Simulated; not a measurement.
# Co4Sb4S4, PBE: a self-consistent calculation at fixed positions

Program: an electronic-structure code (development build), plane waves with its own PAW datasets. The cell is a known structure type with other elements put in, then strained and with its atoms displaced. It was generated, and needn't be a real material.

## Input

Lengths are in Å, energies in eV and positions fractional. Keys for the starting density, mixing and convergence are left out.

```yaml
crystal:
  lattice:
    - [5.819297, 0.051636, -0.088521]
    - [0.051691, 5.763658, 0.047735]
    - [-0.088488, 0.047667, 5.782121]
  atoms:
    - { symbol: Co, position: [0.997325, 0.259826, 0.000141] }
    - { symbol: Co, position: [0.008429, 0.741771, 0.499104] }
    - { symbol: Co, position: [0.504093, 0.258937, 0.500359] }
    - { symbol: Co, position: [0.488775, 0.745339, 0.991388] }
    - { symbol: Sb, position: [0.616982, 0.87305, 0.610427] }
    - { symbol: Sb, position: [0.381724, 0.129404, 0.116411] }
    - { symbol: Sb, position: [0.878872, 0.865653, 0.122333] }
    - { symbol: Sb, position: [0.115862, 0.134863, 0.613253] }
    - { symbol: S, position: [0.38032, 0.635647, 0.381838] }
    - { symbol: S, position: [0.617049, 0.374873, 0.872455] }
    - { symbol: S, position: [0.119015, 0.627656, 0.87792] }
    - { symbol: S, position: [0.882468, 0.365328, 0.382896] }
kpoints:
  mp_grid: { grid: [3, 3, 3], shift: [0.0, 0.0, 0.0] }
magnetization:
  spin_polarized: false
scf:
  occupations: { method: fermi_dirac }
  lower_state_search: "off"
hamiltonian:
  pseudopotentials: { kind: paw }
  xc: pbe
basis:
  ecutwfc: 420
```

## Result

- Free energy: -50053.6899 eV per cell, -4171.1408 eV per atom (its zero depends on the PAW datasets)
- Energy extrapolated to zero smearing: -50053.6818 eV per cell
- Valence electrons: 152
- k-points at the start of the run: 14
- Spin: not polarised

Electrons near each atom are the smooth valence density's integral over a sphere (radii in Å: Co 1.39, Sb 1.40, S 1.32). The spheres may overlap, only waves up to 11 Å⁻¹ are summed, and the values aren't ionic charges.

| Atom | Electrons |
|---|---|
| Co 1 | 17.09 |
| Co 2 | 17.16 |
| Co 3 | 17.17 |
| Co 4 | 17.11 |
| Sb 5 | 13.41 |
| Sb 6 | 13.37 |
| Sb 7 | 13.37 |
| Sb 8 | 13.44 |
| S 9 | 5.49 |
| S 10 | 5.44 |
| S 11 | 5.47 |
| S 12 | 5.53 |

Long-wave Fourier components of the smooth valence density, as its integral over the cell times exp(-iG·r), in electrons:

| h k l | d, Å | Re | Im |
|---|---|---|---|
| 1 0 0 | 5.816 | -0.08 | -1.13 |
| 0 0 1 | 5.779 | -1.09 | 0.21 |
| 0 1 0 | 5.762 | 18.3 | -0.06 |
| 1 0 -1 | 4.164 | -0.50 | 0.33 |
| 1 1 0 | 4.131 | -12.8 | -0.07 |
| 0 1 1 | 4.116 | -0.24 | -0.61 |
| 1 -1 0 | 4.057 | 10.9 | 0.60 |
| 0 1 -1 | 4.046 | -0.45 | 1.09 |
| 1 0 1 | 4.038 | 0.16 | -1.65 |
| 1 1 -1 | 3.377 | -10.7 | -33.9 |
| 1 -1 -1 | 3.374 | 9.56 | 33.0 |
| 1 1 1 | 3.346 | 9.57 | -32.6 |
| 1 -1 1 | 3.270 | -10.5 | 31.8 |
| 2 0 0 | 2.908 | 53.5 | 0.28 |

This state isn't known to be the ground state.
